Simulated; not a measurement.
# SrZrO3, PBE: a self-consistent calculation at fixed positions

Program: an electronic-structure code (development build), plane waves with its own PAW datasets. The cell is a known structure type with other elements put in, at an estimated volume. It was generated, and needn't be a real material.

## Input

Lengths are in Å, energies in eV and positions fractional. Keys for the starting density, mixing and convergence are left out.

```yaml
crystal:
  lattice:
    - [4.094808, 0.0, 0.0]
    - [0.0, 4.094808, 0.0]
    - [0.0, 0.0, 4.094808]
  atoms:
    - { symbol: Sr, position: [0.0, 0.0, 0.0] }
    - { symbol: Zr, position: [0.5, 0.5, 0.5] }
    - { symbol: O, position: [0.5, 0.5, 0.0] }
    - { symbol: O, position: [0.0, 0.5, 0.5] }
    - { symbol: O, position: [0.5, 0.0, 0.5] }
kpoints:
  mp_grid: { grid: [5, 5, 5], shift: [0.5, 0.5, 0.5] }
magnetization:
  spin_polarized: false
scf:
  occupations: { method: fermi_dirac }
  lower_state_search: "off"
hamiltonian:
  pseudopotentials: { kind: paw }
  xc: pbe
basis:
  ecutwfc: 420
```

## Result

- Free energy: -9439.0481 eV per cell, -1887.8096 eV per atom (its zero depends on the PAW datasets)
- Energy extrapolated to zero smearing: -9439.0481 eV per cell
- Valence electrons: 40
- k-points at the start of the run: 10
- Spin: not polarised

Electrons near each atom are the smooth valence density's integral over a sphere (radii in Å: Sr 1.40, Zr 1.40, O 0.95). The spheres may overlap, only waves up to 11 Å⁻¹ are summed, and the values aren't ionic charges.

| Atom | Electrons |
|---|---|
| Sr 1 | 7.98 |
| Zr 2 | 10.75 |
| O 3 | 5.77 |
| O 4 | 5.77 |
| O 5 | 5.77 |

Long-wave Fourier components of the smooth valence density, as its integral over the cell times exp(-iG·r), in electrons:

| h k l | d, Å | Re | Im |
|---|---|---|---|
| 0 0 1 | 4.095 | -6.86 | 0.00 |
| 0 1 0 | 4.095 | -6.86 | 0.00 |
| 1 0 0 | 4.095 | -6.86 | 0.00 |
| 0 1 1 | 2.896 | 5.63 | 0.00 |
| 0 1 -1 | 2.896 | 5.63 | 0.00 |
| 1 0 1 | 2.896 | 5.63 | 0.00 |
| 1 0 -1 | 2.896 | 5.63 | 0.00 |
| 1 1 0 | 2.896 | 5.63 | 0.00 |
| 1 -1 0 | 2.896 | 5.63 | 0.00 |
| 1 1 1 | 2.364 | 10.2 | 0.00 |
| 1 1 -1 | 2.364 | 10.2 | 0.00 |
| 1 -1 1 | 2.364 | 10.2 | 0.00 |
| 1 -1 -1 | 2.364 | 10.2 | 0.00 |
| 0 0 2 | 2.047 | 15.3 | 0.00 |

This state isn't known to be the ground state.
